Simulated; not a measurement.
# BaEu2As2, r2SCAN: a self-consistent calculation at fixed positions

Program: an electronic-structure code (development build), plane waves with its own PAW datasets. The cell is disordered. It was generated, and needn't be a real material.

## Input

Lengths are in Å, energies in eV and positions fractional. Keys for the starting density, mixing and convergence are left out.

```yaml
crystal:
  lattice:
    - [4.338349, 0.564952, -0.207187]
    - [0.004724, 6.336713, 0.90186]
    - [0.317883, 0.334098, 5.70922]
  atoms:
    - { symbol: Ba, position: [0.053129, 0.433695, 0.312039] }
    - { symbol: Eu, position: [0.542631, 0.768915, 0.983721] }
    - { symbol: Eu, position: [0.309808, 0.268085, 0.833137] }
    - { symbol: As, position: [0.00377, 0.980307, 0.213774] }
    - { symbol: As, position: [0.036049, 0.882235, 0.648996] }
kpoints:
  mp_grid: { grid: [4, 3, 3], shift: [0.5, 0.5, 0.0] }
magnetization:
  spin_polarized: false
scf:
  occupations: { method: fermi_dirac }
  lower_state_search: standard
hamiltonian:
  pseudopotentials: { kind: paw }
  xc: r2scan
basis:
  ecutwfc: 500
```

## Result

- Free energy: -33240.9349 eV per cell, -6648.1870 eV per atom (its zero depends on the PAW datasets)
- Energy extrapolated to zero smearing: -33240.7699 eV per cell
- Valence electrons: 74
- k-points at the start of the run: 18
- Spin: not polarised

Electrons near each atom are the smooth valence density's integral over a sphere (radii in Å: Ba 1.40, Eu 1.40, As 1.40). The spheres may overlap, only waves up to 11 Å⁻¹ are summed, and the values aren't ionic charges.

| Atom | Electrons |
|---|---|
| Ba 1 | 7.50 |
| Eu 2 | 14.85 |
| Eu 3 | 14.81 |
| As 4 | 14.18 |
| As 5 | 14.08 |

Long-wave Fourier components of the smooth valence density, as its integral over the cell times exp(-iG·r), in electrons:

| h k l | d, Å | Re | Im |
|---|---|---|---|
| 0 1 0 | 6.227 | 16.7 | 7.80 |
| 0 0 1 | 5.614 | 13.4 | 4.79 |
| 0 1 1 | 4.653 | 2.35 | 1.91 |
| 1 0 0 | 4.347 | 12.9 | -13.1 |
| 0 1 -1 | 3.812 | -2.02 | 3.28 |
| 1 1 0 | 3.786 | 2.23 | 1.05 |
| 1 0 -1 | 3.452 | -26.5 | 10.0 |
| 1 0 1 | 3.422 | -8.73 | -10.4 |
| 1 -1 0 | 3.378 | 25.7 | -0.01 |
| 1 1 1 | 3.317 | -16.8 | -17.6 |
| 0 2 0 | 3.114 | -5.84 | 20.2 |
| 1 -1 -1 | 3.053 | -2.62 | 6.44 |
| 1 1 -1 | 2.987 | -3.16 | -1.78 |
| 0 2 1 | 2.985 | -18.6 | -22.8 |

This state isn't known to be the ground state.
